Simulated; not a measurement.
# GaP, r2SCAN50: a self-consistent calculation at fixed positions

Program: an electronic-structure code (development build), plane waves with its own PAW datasets. The cell is strained, with displaced atoms. It was generated, and needn't be a real material.

## Input

Lengths are in Å, energies in eV and positions fractional. Keys for the starting density, mixing and convergence are left out.

```yaml
crystal:
  lattice:
    - [0.049218, 2.71061, 2.666624]
    - [2.657615, 0.009604, 2.706238]
    - [2.693198, 2.785806, -0.025979]
  atoms:
    - { symbol: Ga, position: [0.012582, 0.94409, 0.029861] }
    - { symbol: P, position: [0.299431, 0.184773, 0.244315] }
kpoints:
  mp_grid: { grid: [4, 4, 3], shift: [0, 0, 0] }
magnetization:
  spin_polarized: false
scf:
  occupations: { method: gaussian, width: 0.0146 }
hamiltonian:
  pseudopotentials: { kind: paw }
  xc: r2scan50
basis:
  ecutwfc: 500
```

## Result

The hybrid ran on the mesh above. Its free energy and density were then corrected to a 6×6×6 mesh, by adding the change that an r2SCAN run showed between the two meshes.

- Free energy: -4547.7798 eV per cell, -2273.8899 eV per atom (its zero depends on the PAW datasets)
- Valence electrons: 18
- k-points at the start of the run: 26
- Spin: not polarised

Electrons near each atom are the smooth valence density's integral over a sphere (radii in Å: Ga 1.40, P 1.39). The spheres may overlap, only waves up to 11 Å⁻¹ are summed, and the values aren't ionic charges.

| Atom | Electrons |
|---|---|
| Ga 1 | 12.41 |
| P 2 | 4.81 |

Long-wave Fourier components of the smooth valence density, as its integral over the cell times exp(-iG·r), in electrons:

| h k l | d, Å | Re | Im |
|---|---|---|---|
| 0 0 1 | 3.166 | 9.25 | -3.78 |
| 1 1 1 | 3.127 | 8.98 | 2.79 |
| 0 1 0 | 3.111 | 9.49 | 1.36 |
| 1 0 0 | 3.051 | 8.55 | -2.56 |
| 1 0 1 | 2.742 | 6.92 | -1.88 |
| 1 1 0 | 2.699 | 6.86 | 2.18 |
| 0 1 1 | 2.650 | 7.18 | 0.81 |
| 0 1 -1 | 1.947 | 6.08 | 3.61 |
| 1 1 2 | 1.936 | 6.99 | -0.68 |
| 2 1 1 | 1.901 | 6.81 | 0.02 |
| 1 2 1 | 1.896 | 6.19 | 2.90 |
| 1 0 -1 | 1.885 | 6.75 | 0.70 |
| 1 -1 0 | 1.876 | 6.10 | -2.82 |
| 1 0 2 | 1.671 | 5.32 | -2.76 |

This state isn't known to be the ground state.
